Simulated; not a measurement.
# SBr, PBE: a self-consistent calculation at fixed positions

Program: an electronic-structure code (development build), plane waves with its own PAW datasets. The cell is a known structure type with other elements put in, then strained and with its atoms displaced. It was generated, and needn't be a real material.

## Input

Lengths are in Å, energies in eV and positions fractional. Keys for the starting density, mixing and convergence are left out.

```yaml
crystal:
  lattice:
    - [3.823052, -0.051999, -0.0298]
    - [-0.051999, 3.79874, -0.025109]
    - [-0.0298, -0.025109, 3.84714]
  atoms:
    - { symbol: S, position: [0.003554, 0.118083, 0.995776] }
    - { symbol: Br, position: [0.483952, 0.613225, 0.577235] }
kpoints:
  mp_grid: { grid: [5, 5, 5], shift: [0.5, 0.0, 0.5] }
magnetization:
  spin_polarized: false
scf:
  occupations: { method: fermi_dirac }
  lower_state_search: "off"
hamiltonian:
  pseudopotentials: { kind: paw }
  xc: pbe
basis:
  ecutwfc: 420
```

## Result

- Free energy: -3682.7562 eV per cell, -1841.3781 eV per atom (its zero depends on the PAW datasets)
- Energy extrapolated to zero smearing: -3682.6963 eV per cell
- Valence electrons: 13
- k-points at the start of the run: 63
- Spin: not polarised

Electrons near each atom are the smooth valence density's integral over a sphere (radii in Å: S 1.32, Br 1.40). The spheres may overlap, only waves up to 11 Å⁻¹ are summed, and the values aren't ionic charges.

| Atom | Electrons |
|---|---|
| S 1 | 4.71 |
| Br 2 | 5.72 |

Long-wave Fourier components of the smooth valence density, as its integral over the cell times exp(-iG·r), in electrons:

| h k l | d, Å | Re | Im |
|---|---|---|---|
| 0 0 1 | 3.846 | -0.03 | 1.95 |
| 1 0 0 | 3.822 | -0.46 | -0.47 |
| 0 1 0 | 3.797 | -0.43 | 0.23 |
| 1 0 -1 | 2.733 | 3.94 | 1.15 |
| 1 -1 0 | 2.731 | 3.08 | 2.98 |
| 0 1 -1 | 2.721 | 3.63 | -1.91 |
| 1 0 1 | 2.690 | 3.99 | -0.81 |
| 0 1 1 | 2.684 | 2.28 | -3.31 |
| 1 1 0 | 2.658 | 3.15 | -2.57 |
| 1 -1 -1 | 2.229 | 0.57 | -0.43 |
| 1 -1 1 | 2.225 | -0.30 | 0.40 |
| 1 1 -1 | 2.208 | -0.37 | -0.67 |
| 1 1 1 | 2.166 | 0.29 | 0.26 |
| 0 0 2 | 1.923 | 0.94 | -0.45 |

This state isn't known to be the ground state.
